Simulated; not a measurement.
# Ni2N2, PBE: a self-consistent calculation at fixed positions

Program: an electronic-structure code (development build), plane waves with its own PAW datasets. The cell is a known structure type with other elements put in, at an estimated volume. It was generated, and needn't be a real material.

## Input

Lengths are in Å, energies in eV and positions fractional. Keys for the starting density, mixing and convergence are left out.

```yaml
crystal:
  lattice:
    - [1.51810306, 2.62942991, 0.0]
    - [-1.51810306, 2.62942991, 0.0]
    - [0.0, 0.0, 4.22882062]
  atoms:
    - { symbol: Ni, position: [0.0, 0.0, 0.0] }
    - { symbol: Ni, position: [0.0, 0.0, 0.5] }
    - { symbol: "N", position: [0.3333, 0.3334, 0.25] }
    - { symbol: "N", position: [0.6666, 0.6667, 0.75] }
kpoints:
  mp_grid: { grid: [7, 7, 4], shift: [0.0, 0.0, 0.5] }
magnetization:
  spin_polarized: false
scf:
  occupations: { method: gaussian, width: 0.1194 }
  lower_state_search: "off"
hamiltonian:
  pseudopotentials: { kind: paw }
  xc: pbe
basis:
  ecutwfc: 420
```

## Result

- Free energy: -12444.1579 eV per cell, -3111.0395 eV per atom (its zero depends on the PAW datasets)
- Energy extrapolated to zero smearing: -12444.1450 eV per cell
- Valence electrons: 46
- k-points at the start of the run: 32
- Spin: not polarised

Electrons near each atom are the smooth valence density's integral over a sphere (radii in Å: Ni 1.38, N 1.02). The spheres may overlap, only waves up to 11 Å⁻¹ are summed, and the values aren't ionic charges.

| Atom | Electrons |
|---|---|
| Ni 1 | 18.75 |
| Ni 2 | 18.75 |
| N 3 | 4.76 |
| N 4 | 4.76 |

Long-wave Fourier components of the smooth valence density, as its integral over the cell times exp(-iG·r), in electrons:

| h k l | d, Å | Re | Im |
|---|---|---|---|
| 1 0 0 | 2.629 | 22.3 | 0.00 |
| 0 1 0 | 2.629 | 22.3 | 0.00 |
| 1 1 0 | 2.629 | 22.3 | 0.00 |
| 1 0 1 | 2.233 | -4.16 | 0.00 |
| 1 0 -1 | 2.233 | 4.16 | 0.00 |
| 0 1 1 | 2.233 | -4.16 | 0.00 |
| 0 1 -1 | 2.233 | 4.16 | 0.00 |
| 1 1 1 | 2.233 | 4.16 | 0.00 |
| 1 1 -1 | 2.233 | -4.16 | 0.00 |
| 0 0 2 | 2.114 | 17.4 | 0.00 |
| 1 0 2 | 1.648 | 18.7 | 0.00 |
| 1 0 -2 | 1.648 | 18.7 | 0.00 |
| 0 1 2 | 1.648 | 18.7 | 0.00 |
| 0 1 -2 | 1.648 | 18.7 | 0.00 |

This state isn't known to be the ground state.
